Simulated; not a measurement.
# CuC2N2S2, PBE with spin-orbit coupling: a self-consistent calculation at fixed positions

Program: an electronic-structure code (development build), plane waves with its own PAW datasets. The cell is strained, with displaced atoms. It was generated, and needn't be a real material. It carries a charge of -1 e.

## Input

Lengths are in Å, energies in eV and positions fractional. Keys for the starting density, mixing and convergence are left out.

```yaml
crystal:
  lattice:
    - [3.972858, 0.000849, -0.007794]
    - [1.685771, 5.244984, -0.005364]
    - [0.517233, 1.11507, 6.004032]
  atoms:
    - { symbol: Cu, position: [0.990607, 0.003389, 0.999054], spin: 1, spin_axis: [0.0844, 0.18195, 0.97968] }
    - { symbol: C, position: [0.21993, 0.516419, 0.785343] }
    - { symbol: C, position: [0.771513, 0.477469, 0.210491] }
    - { symbol: "N", position: [0.845937, 0.279939, 0.154276] }
    - { symbol: "N", position: [0.145523, 0.715993, 0.837584] }
    - { symbol: S, position: [0.334779, 0.218168, 0.721327] }
    - { symbol: S, position: [0.676752, 0.782294, 0.280261] }
kpoints:
  mp_grid: { grid: [5, 4, 3], shift: [0.0, 0.0, 0.5] }
magnetization:
  noncollinear: true
  spin_orbit: true
scf:
  occupations: { method: fermi_dirac }
hamiltonian:
  pseudopotentials: { kind: paw_fr }
  xc: pbe
total_charge: -1
basis:
  ecutwfc: 420
```

## Result

- Free energy: -9693.3092 eV per cell, -1384.7585 eV per atom (its zero depends on the PAW datasets)
- Energy extrapolated to zero smearing: -9693.3092 eV per cell
- Valence electrons: 50
- k-points at the start of the run: 60
- Spin: spinor wavefunctions, with every site's spin moment under 0.01 μB

Electrons near each atom are the smooth valence density's integral over a sphere (radii in Å: Cu 1.40, C 1.06, N 1.02, S 1.32). The spheres may overlap, only waves up to 11 Å⁻¹ are summed, and the values aren't ionic charges.

| Atom | Electrons |
|---|---|
| Cu 1 | 19.00 |
| C 2 | 4.91 |
| C 3 | 4.84 |
| N 4 | 5.48 |
| N 5 | 5.45 |
| S 6 | 5.68 |
| S 7 | 5.59 |

Long-wave Fourier components of the smooth valence density, as the integral over the cell of the density times exp(-iG·r), in electrons:

| h k l | d, Å | Re | Im |
|---|---|---|---|
| 0 0 1 | 6.005 | 22.3 | 0.26 |
| 0 1 0 | 5.157 | 10.8 | -0.50 |
| 0 1 1 | 4.321 | 14.3 | -0.67 |
| 1 0 0 | 3.781 | 18.0 | 1.19 |
| 0 1 -1 | 3.602 | 13.7 | -0.52 |
| 1 1 0 | 3.601 | 14.2 | 1.03 |
| 1 1 1 | 3.315 | 7.79 | 0.30 |
| 1 0 1 | 3.234 | 32.4 | 1.32 |
| 1 0 -1 | 3.166 | 3.63 | 0.87 |
| 0 0 2 | 3.003 | 3.09 | -0.03 |
| 1 1 -1 | 2.903 | 27.2 | 0.62 |
| 0 1 2 | 2.829 | 9.85 | -0.30 |
| 1 -1 0 | 2.692 | 10.4 | 0.90 |
| 0 2 0 | 2.578 | 7.83 | -0.57 |

This state isn't known to be the ground state.
